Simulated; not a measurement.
# Bi2O4ClGd, PBE: a self-consistent calculation at fixed positions

Program: an electronic-structure code (development build), plane waves with its own PAW datasets. The cell is strained, with displaced atoms. It was generated, and needn't be a real material.

## Input

Lengths are in Å, energies in eV and positions fractional. Keys for the starting density, mixing and convergence are left out.

```yaml
crystal:
  lattice:
    - [3.968818, -0.015765, -0.000657]
    - [-0.015765, 3.970088, 0.001205]
    - [-0.001512, 0.002773, 8.951025]
  atoms:
    - { symbol: Bi, position: [0.49993, 0.438546, 0.726041] }
    - { symbol: Bi, position: [0.545923, 0.554298, 0.267192] }
    - { symbol: O, position: [0.527309, 0.937053, 0.85386] }
    - { symbol: O, position: [0.019688, 0.443738, 0.881731] }
    - { symbol: O, position: [0.55538, 0.954289, 0.182217] }
    - { symbol: O, position: [0.007703, 0.508956, 0.129948] }
    - { symbol: Cl, position: [0.919561, 0.04225, 0.462712] }
    - { symbol: Gd, position: [0.023195, 0.959237, 0.010557] }
kpoints:
  mp_grid: { grid: [5, 5, 2], shift: [0.0, 0.0, 0.5] }
magnetization:
  spin_polarized: false
scf:
  occupations: { method: fermi_dirac }
  lower_state_search: "off"
hamiltonian:
  pseudopotentials: { kind: paw }
  xc: pbe
basis:
  ecutwfc: 420
```

## Result

- Free energy: -37469.6655 eV per cell, -4683.7082 eV per atom (its zero depends on the PAW datasets)
- Energy extrapolated to zero smearing: -37469.3123 eV per cell
- Valence electrons: 79
- k-points at the start of the run: 25
- Spin: not polarised

Electrons near each atom are the smooth valence density's integral over a sphere (radii in Å: Bi 1.40, O 0.95, Cl 1.28, Gd 1.40). The spheres may overlap, only waves up to 11 Å⁻¹ are summed, and the values aren't ionic charges.

| Atom | Electrons |
|---|---|
| Bi 1 | 12.58 |
| Bi 2 | 13.30 |
| O 3 | 5.63 |
| O 4 | 5.62 |
| O 5 | 5.92 |
| O 6 | 5.72 |
| Cl 7 | 6.19 |
| Gd 8 | 16.04 |

Long-wave Fourier components of the smooth valence density, as its integral over the cell times exp(-iG·r), in electrons:

| h k l | d, Å | Re | Im |
|---|---|---|---|
| 0 0 1 | 8.951 | 21.0 | -3.72 |
| 0 0 2 | 4.476 | -7.35 | 0.89 |
| 0 1 0 | 3.970 | -1.75 | 3.45 |
| 1 0 0 | 3.969 | -2.22 | 5.04 |
| 0 1 1 | 3.630 | 15.3 | 3.36 |
| 1 0 -1 | 3.628 | 8.70 | -1.67 |
| 0 1 -1 | 3.628 | 0.27 | 6.90 |
| 1 0 1 | 3.628 | 16.9 | -5.41 |
| 0 0 3 | 2.984 | -1.22 | -0.27 |
| 0 1 2 | 2.971 | 23.5 | 2.41 |
| 1 0 -2 | 2.970 | 32.4 | -2.92 |
| 0 1 -2 | 2.969 | 22.5 | -1.02 |
| 1 0 2 | 2.969 | 31.0 | -3.85 |
| 1 -1 0 | 2.818 | 10.2 | 2.81 |

This state isn't known to be the ground state.
